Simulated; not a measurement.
# Co3TbNi2, PBE +U: a self-consistent calculation at fixed positions

Program: an electronic-structure code (development build), plane waves with its own PAW datasets. The cell is a known structure type with other elements put in, then strained and with its atoms displaced. It was generated, and needn't be a real material.

## Input

Lengths are in Å, energies in eV and positions fractional. Keys for the starting density, mixing and convergence are left out.

```yaml
crystal:
  lattice:
    - [3.98367, 7.334986, 0.128626]
    - [-4.223535, 7.473472, 0.019183]
    - [0.050456, 0.039343, 3.95027]
  atoms:
    - { symbol: Co, position: [0.530803, 0.490562, 0.518265], spin: 3.0 }
    - { symbol: Co, position: [0.491689, 0.002057, 0.505448], spin: -3.0 }
    - { symbol: Co, position: [0.99273, 0.508151, 0.497615], spin: 3.0 }
    - { symbol: Tb, position: [0.984798, 0.023683, 0.957084], spin: -6.0 }
    - { symbol: Ni, position: [0.320796, 0.350498, 0.964612], spin: 2.0 }
    - { symbol: Ni, position: [0.685696, 0.664331, 0.974987], spin: -2.0 }
kpoints:
  mp_grid: { grid: [3, 3, 5], shift: [0.5, 0.5, 0.0] }
magnetization:
  spin_polarized: true
scf:
  occupations: { method: fermi_dirac }
hamiltonian:
  pseudopotentials: { kind: paw }
  xc: pbe
  hubbard:
    projectors: all-electron-ortho-atomic
    sites:
      - { species: Ni, l: d, u_eff: 6.96 }
      - { species: Tb, l: f, u_eff: 3.6 }
basis:
  ecutwfc: 420
```

## Result

- Free energy: -36984.1533 eV per cell, -6164.0255 eV per atom (its zero depends on the PAW datasets)
- Energy extrapolated to zero smearing: -36984.0143 eV per cell
- Valence electrons: 106
- k-points at the start of the run: 23
- Spin: collinear
- Total spin moment of the cell: about -3.3 μB

Electrons near each atom are the smooth valence density's integral over a sphere (radii in Å: Co 1.39, Tb 1.40, Ni 1.38). The spheres may overlap, only waves up to 11 Å⁻¹ are summed, and the values aren't ionic charges. The spin moments are the program's own, from other spheres that don't overlap.

| Atom | Electrons | Spin moment, μB |
|---|---|---|
| Co 1 | 15.71 | 2.21 |
| Co 2 | 15.70 | -2.22 |
| Co 3 | 15.72 | 2.16 |
| Tb 4 | 16.63 | -5.33 |
| Ni 5 | 16.90 | 1.01 |
| Ni 6 | 16.94 | -1.01 |

Long-wave Fourier components of the smooth valence density, as its integral over the cell times exp(-iG·r), in electrons:

| h k l | d, Å | Re | Im |
|---|---|---|---|
| 1 1 0 | 7.400 | -17.4 | -2.38 |
| 0 1 0 | 7.278 | -18.1 | -1.99 |
| 1 0 0 | 7.074 | -12.9 | 4.87 |
| 1 2 0 | 4.291 | 30.4 | -6.53 |
| 2 1 0 | 4.166 | 30.9 | 3.28 |
| 1 -1 0 | 4.101 | 29.2 | -1.66 |
| 0 0 1 | 3.949 | 0.99 | 11.3 |
| 2 2 0 | 3.700 | 41.1 | -2.43 |
| 0 2 0 | 3.639 | 41.8 | -2.95 |
| 2 0 0 | 3.537 | 32.7 | 0.82 |
| 1 1 1 | 3.514 | 10.1 | 4.24 |
| 1 0 1 | 3.497 | 13.7 | -1.99 |
| 0 1 -1 | 3.490 | 8.38 | -0.06 |
| 1 1 -1 | 3.454 | 11.1 | 0.68 |

This state isn't known to be the ground state. An open f shell has many self-consistent states, and a run often ends in a higher one.
